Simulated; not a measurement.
# Pd4Te4In2C2Mg, a composed functional: a self-consistent calculation at fixed positions

Program: an electronic-structure code (development build), plane waves with its own PAW datasets. The cell is a stack of two films. It was generated, and needn't be a real material.

## Input

Lengths are in Å, energies in eV and positions fractional. Keys for the starting density, mixing and convergence are left out.

```yaml
crystal:
  lattice:
    - [6.061388, -0.043076, 0.038208]
    - [-0.028051, 3.961606, 0.048967]
    - [0.069476, 0.13673, 11.814676]
  atoms:
    - { symbol: Pd, position: [0.858578, 0.633274, 0.159285], spin: 1.0 }
    - { symbol: Pd, position: [0.85773, 0.122974, 0.479352], spin: 1.0 }
    - { symbol: Pd, position: [0.322538, 0.62023, 0.164876], spin: 1.0 }
    - { symbol: Pd, position: [0.37798, 0.098064, 0.466745], spin: 1.0 }
    - { symbol: Te, position: [0.098009, 0.135953, 0.271825], spin: 0.0 }
    - { symbol: Te, position: [0.130845, 0.623966, 0.576078], spin: 0.0 }
    - { symbol: Te, position: [0.62786, 0.111216, 0.054261], spin: 0.0 }
    - { symbol: Te, position: [0.622182, 0.63893, 0.374493], spin: 0.0 }
    - { symbol: In, position: [0.965258, 0.8652, 0.710318], spin: 0.0 }
    - { symbol: In, position: [0.201852, 0.911928, 0.903696], spin: 0.0 }
    - { symbol: C, position: [0.292023, 0.864404, 0.714764], spin: 0.0 }
    - { symbol: C, position: [0.828408, 0.866851, 0.916622], spin: 0.0 }
    - { symbol: Mg, position: [0.586134, 0.368876, 0.819978], spin: 0.0 }
kpoints:
  mp_grid: { grid: [3, 5, 2], shift: [0.0, 0.5, 0.5] }
magnetization:
  spin_polarized: true
scf:
  occupations: { method: fermi_dirac, width: 0.0607 }
hamiltonian:
  pseudopotentials: { kind: paw }
  xc: { exchange: { rpbe: 0.36, rpw86: 0.64 }, correlation: lyp }
basis:
  ecutwfc: 420
```

## Result

- Free energy: -69738.2290 eV per cell, -5364.4792 eV per atom (its zero depends on the PAW datasets)
- Energy extrapolated to zero smearing: -69738.1876 eV per cell
- Valence electrons: 180
- k-points at the start of the run: 15
- Spin: collinear, with every site's spin moment under 0.01 μB

Electrons near each atom are the smooth valence density's integral over a sphere (radii in Å: Pd 1.40, Te 1.40, In 1.40, C 1.06, Mg 1.40). The spheres may overlap, only waves up to 11 Å⁻¹ are summed, and the values aren't ionic charges.

| Atom | Electrons |
|---|---|
| Pd 1 | 17.29 |
| Pd 2 | 17.32 |
| Pd 3 | 17.24 |
| Pd 4 | 17.33 |
| Te 5 | 14.14 |
| Te 6 | 14.67 |
| Te 7 | 14.14 |
| Te 8 | 14.15 |
| In 9 | 12.28 |
| In 10 | 11.54 |
| C 11 | 3.72 |
| C 12 | 3.46 |
| Mg 13 | 8.70 |

Long-wave Fourier components of the smooth valence density, as its integral over the cell times exp(-iG·r), in electrons:

| h k l | d, Å | Re | Im |
|---|---|---|---|
| 0 0 1 | 11.811 | -14.3 | -26.1 |
| 1 0 0 | 6.061 | 9.89 | -3.05 |
| 0 0 2 | 5.906 | 8.05 | -6.97 |
| 1 0 1 | 5.420 | -4.43 | 13.3 |
| 1 0 -1 | 5.365 | -14.9 | -0.71 |
| 1 0 2 | 4.256 | -19.3 | -9.46 |
| 1 0 -2 | 4.204 | -8.27 | 25.1 |
| 0 1 0 | 3.961 | 15.3 | 13.5 |
| 0 0 3 | 3.937 | -36.2 | -10.9 |
| 0 1 1 | 3.783 | -9.51 | 22.1 |
| 0 1 -1 | 3.728 | -5.70 | -2.29 |
| 1 -1 0 | 3.337 | 0.66 | -15.8 |
| 0 1 2 | 3.326 | 41.1 | 1.14 |
| 1 0 3 | 3.321 | 30.5 | 31.8 |

This state isn't known to be the ground state.
